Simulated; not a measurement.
# Te4Se2La2, PBE: a self-consistent calculation at fixed positions

Program: an electronic-structure code (development build), plane waves with its own PAW datasets. The cell is strained, with displaced atoms. It was generated, and needn't be a real material.

## Input

Lengths are in Å, energies in eV and positions fractional. Keys for the starting density, mixing and convergence are left out.

```yaml
crystal:
  lattice:
    - [4.207384, 0.013973, 0.073832]
    - [2.062377, -12.743538, -0.494317]
    - [-0.074037, -0.18017, -4.402082]
  atoms:
    - { symbol: Te, position: [0.943938, 0.143887, 0.715287] }
    - { symbol: Te, position: [0.114711, 0.831509, 0.239161] }
    - { symbol: Te, position: [0.58087, 0.851386, 0.762725] }
    - { symbol: Te, position: [0.39415, 0.145066, 0.235601] }
    - { symbol: Se, position: [0.303439, 0.415667, 0.777558] }
    - { symbol: Se, position: [0.647329, 0.588461, 0.22371] }
    - { symbol: La, position: [0.118493, 0.642086, 0.733256] }
    - { symbol: La, position: [0.80958, 0.342247, 0.28334] }
kpoints:
  mp_grid: { grid: [4, 2, 4], shift: [0.0, 0.0, 0.5] }
magnetization:
  spin_polarized: false
scf:
  occupations: { method: fermi_dirac }
  lower_state_search: "off"
hamiltonian:
  pseudopotentials: { kind: paw }
  xc: pbe
basis:
  ecutwfc: 420
```

## Result

- Free energy: -51367.1087 eV per cell, -6420.8886 eV per atom (its zero depends on the PAW datasets)
- Energy extrapolated to zero smearing: -51367.0796 eV per cell
- Valence electrons: 118
- k-points at the start of the run: 16
- Spin: not polarised

Electrons near each atom are the smooth valence density's integral over a sphere (radii in Å: Te 1.40, Se 1.40, La 1.40). The spheres may overlap, only waves up to 11 Å⁻¹ are summed, and the values aren't ionic charges.

| Atom | Electrons |
|---|---|
| Te 1 | 14.11 |
| Te 2 | 14.09 |
| Te 3 | 14.06 |
| Te 4 | 14.10 |
| Se 5 | 15.09 |
| Se 6 | 15.08 |
| La 7 | 8.22 |
| La 8 | 8.19 |

Long-wave Fourier components of the smooth valence density, as the integral over the cell of the density times exp(-iG·r), in electrons:

| h k l | d, Å | Re | Im |
|---|---|---|---|
| 0 1 0 | 12.718 | -3.08 | 1.29 |
| 0 2 0 | 6.359 | -9.57 | -2.68 |
| 0 0 1 | 4.389 | 2.68 | -0.15 |
| 0 1 1 | 4.258 | 1.25 | 3.67 |
| 0 3 0 | 4.239 | -31.3 | -4.35 |
| 1 0 0 | 4.152 | -4.91 | -5.57 |
| 1 1 0 | 4.146 | 1.63 | -3.29 |
| 0 1 -1 | 4.047 | -6.74 | 2.67 |
| 1 -1 0 | 3.774 | 10.0 | 1.22 |
| 1 2 0 | 3.761 | 0.19 | -2.37 |
| 0 2 1 | 3.760 | -10.5 | 6.65 |
| 0 2 -1 | 3.481 | 14.9 | -1.71 |
| 1 -2 0 | 3.248 | -17.2 | 2.76 |
| 1 3 0 | 3.234 | -17.5 | 0.76 |

This state isn't known to be the ground state.
